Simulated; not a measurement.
# SeSm, a composed functional: a self-consistent calculation at fixed positions

Program: an electronic-structure code (development build), plane waves with its own PAW datasets. The cell is a known structure type with other elements put in, at an estimated volume. It was generated, and needn't be a real material.

## Input

Lengths are in Å, energies in eV and positions fractional. Keys for the starting density, mixing and convergence are left out.

```yaml
crystal:
  lattice:
    - [0.0, 2.893142, 2.893142]
    - [2.893142, 0.0, 2.893142]
    - [2.893142, 2.893142, 0.0]
  atoms:
    - { symbol: Se, position: [0.5, 0.5, 0.5] }
    - { symbol: Sm, position: [0.0, 0.0, 0.0] }
kpoints:
  mp_grid: { grid: [3, 3, 3], shift: [0, 0, 0] }
magnetization:
  spin_polarized: false
scf:
  occupations: { method: fermi_dirac, width: 0.0832 }
hamiltonian:
  pseudopotentials: { kind: paw }
  xc:
    exchange: pbe
    correlation: pbe
    exx: { coeff: 0.178, omega: 0.174 }
basis:
  ecutwfc: 420
```

## Result

The hybrid ran on the mesh above. Its free energy and density were then corrected to a 5×5×5 mesh, by adding the change that a PBE run showed between the two meshes.

- Free energy: -13714.6506 eV per cell, -6857.3253 eV per atom (its zero depends on the PAW datasets)
- Valence electrons: 32
- Spin: not polarised

Electrons near each atom are the smooth valence density's integral over a sphere (radii in Å: Se 1.40, Sm 1.40). The spheres may overlap, only waves up to 11 Å⁻¹ are summed, and the values aren't ionic charges.

| Atom | Electrons |
|---|---|
| Se 1 | 15.26 |
| Sm 2 | 13.76 |

Long-wave Fourier components of the smooth valence density, as its integral over the cell times exp(-iG·r), in electrons:

| h k l | d, Å | Re | Im |
|---|---|---|---|
| 0 1 0 | 3.341 | -2.10 | 0.00 |
| 1 0 0 | 3.341 | -2.08 | 0.00 |
| 1 1 1 | 3.341 | -2.08 | 0.00 |
| 0 0 1 | 3.341 | -2.08 | 0.00 |
| 0 1 1 | 2.893 | 19.1 | 0.00 |
| 1 0 1 | 2.893 | 19.1 | 0.00 |
| 1 1 0 | 2.893 | 19.1 | 0.00 |
| 0 1 -1 | 2.046 | 13.3 | 0.00 |
| 1 0 -1 | 2.046 | 13.3 | 0.00 |
| 1 1 2 | 2.046 | 13.3 | 0.00 |
| 1 2 1 | 2.046 | 13.3 | 0.00 |
| 1 -1 0 | 2.046 | 13.3 | 0.00 |
| 2 1 1 | 2.046 | 13.3 | 0.00 |
| 1 2 2 | 1.745 | -2.72 | 0.00 |

A later search on this cell and these settings reached a lower state, so the state above isn't the ground state.
